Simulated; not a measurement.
# ReGe2Be2, r2SCAN: a self-consistent calculation at fixed positions

Program: an electronic-structure code (development build), plane waves with its own PAW datasets. The cell is a known structure type with other elements put in, at an estimated volume. It was generated, and needn't be a real material.

## Input

Lengths are in Å, energies in eV and positions fractional. Keys for the starting density, mixing and convergence are left out.

```yaml
crystal:
  lattice:
    - [1.874594, 3.246892, 0.0]
    - [-1.874594, 3.246892, 0.0]
    - [0.0, 0.0, 6.512591]
  atoms:
    - { symbol: Re, position: [0.0, 0.0, 0.0] }
    - { symbol: Ge, position: [0.33333, 0.33334, 0.2684] }
    - { symbol: Ge, position: [0.66667, 0.66666, 0.7316] }
    - { symbol: Be, position: [0.33333, 0.33334, 0.6383] }
    - { symbol: Be, position: [0.66667, 0.66666, 0.3617] }
kpoints:
  mp_grid: { grid: [6, 6, 3], shift: [0.0, 0.0, 0.0] }
magnetization:
  spin_polarized: false
scf:
  occupations: { method: gaussian, width: 0.276 }
  lower_state_search: "off"
hamiltonian:
  pseudopotentials: { kind: paw }
  xc: r2scan
basis:
  ecutwfc: 500
```

## Result

- Free energy: -19669.4762 eV per cell, -3933.8952 eV per atom (its zero depends on the PAW datasets)
- Energy extrapolated to zero smearing: -19669.3998 eV per cell
- Valence electrons: 47
- k-points at the start of the run: 17
- Spin: not polarised

Electrons near each atom are the smooth valence density's integral over a sphere (radii in Å: Re 1.40, Ge 1.40, Be 1.31). The spheres may overlap, only waves up to 11 Å⁻¹ are summed, and the values aren't ionic charges.

| Atom | Electrons |
|---|---|
| Re 1 | 13.17 |
| Ge 2 | 13.30 |
| Ge 3 | 13.30 |
| Be 4 | 1.92 |
| Be 5 | 1.92 |

Long-wave Fourier components of the smooth valence density, as its integral over the cell times exp(-iG·r), in electrons:

| h k l | d, Å | Re | Im |
|---|---|---|---|
| 0 0 1 | 6.513 | 8.12 | 0.00 |
| 0 0 2 | 3.256 | -11.1 | 0.00 |
| 0 1 0 | 3.247 | -1.90 | 0.00 |
| 1 0 0 | 3.247 | -1.90 | 0.00 |
| 1 1 0 | 3.247 | -1.90 | 0.00 |
| 0 1 1 | 2.906 | -6.43 | 0.00 |
| 0 1 -1 | 2.906 | 25.0 | 0.00 |
| 1 0 1 | 2.906 | -6.43 | 0.00 |
| 1 0 -1 | 2.906 | 25.0 | 0.00 |
| 1 1 1 | 2.906 | 25.0 | 0.00 |
| 1 1 -1 | 2.906 | -6.43 | 0.00 |
| 0 1 2 | 2.299 | 16.7 | 0.00 |
| 0 1 -2 | 2.299 | 10.6 | 0.00 |
| 1 0 2 | 2.299 | 16.7 | 0.00 |

This state isn't known to be the ground state.
